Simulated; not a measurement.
# CW, r2SCAN: a self-consistent calculation at fixed positions

Program: an electronic-structure code (development build), plane waves with its own PAW datasets. The cell matches entry 2300252 of the Crystallography Open Database, at 1.050 times its volume per atom.

## Input

Lengths are in Å, energies in eV and positions fractional. Keys for the starting density, mixing and convergence are left out.

```yaml
crystal:
  lattice:
    - [2.94870737, 0.0, 0.0]
    - [-1.47433336, 2.55361555, 0.0]
    - [0.0, 0.0, 2.88475571]
  atoms:
    - { symbol: C, position: [0.66667, 0.33333, 0.5] }
    - { symbol: W, position: [0.0, 0.0, 0.0] }
kpoints:
  mp_grid: { grid: [7, 7, 6], shift: [0.0, 0.0, 0.5] }
magnetization:
  spin_polarized: false
scf:
  occupations: { method: fermi_dirac }
  lower_state_search: "off"
hamiltonian:
  pseudopotentials: { kind: paw }
  xc: r2scan
basis:
  ecutwfc: 500
```

## Result

- Free energy: -10649.2845 eV per cell, -5324.6423 eV per atom (its zero depends on the PAW datasets)
- Energy extrapolated to zero smearing: -10649.2804 eV per cell
- Valence electrons: 18
- k-points at the start of the run: 75
- Spin: not polarised

Electrons near each atom are the smooth valence density's integral over a sphere (radii in Å: C 1.06, W 1.40). The spheres may overlap, only waves up to 11 Å⁻¹ are summed, and the values aren't ionic charges.

| Atom | Electrons |
|---|---|
| C 1 | 4.02 |
| W 2 | 12.79 |

Long-wave Fourier components of the smooth valence density, as its integral over the cell times exp(-iG·r), in electrons:

| h k l | d, Å | Re | Im |
|---|---|---|---|
| 0 0 1 | 2.885 | 4.70 | 0.00 |
| 1 0 0 | 2.554 | 4.95 | 1.65 |
| 1 -1 0 | 2.554 | 4.95 | -1.65 |
| 0 1 0 | 2.554 | 4.95 | -1.65 |
| 1 0 1 | 1.912 | 4.05 | -0.95 |
| 1 0 -1 | 1.912 | 4.05 | -0.95 |
| 1 -1 1 | 1.912 | 4.05 | 0.95 |
| 1 -1 -1 | 1.912 | 4.05 | 0.95 |
| 0 1 1 | 1.912 | 4.05 | 0.95 |
| 0 1 -1 | 1.912 | 4.05 | 0.95 |
| 2 -1 0 | 1.474 | 2.16 | 0.00 |
| 1 1 0 | 1.474 | 2.16 | 0.00 |
| 1 -2 0 | 1.474 | 2.16 | 0.00 |
| 0 0 2 | 1.442 | 1.98 | 0.00 |

This state isn't known to be the ground state.
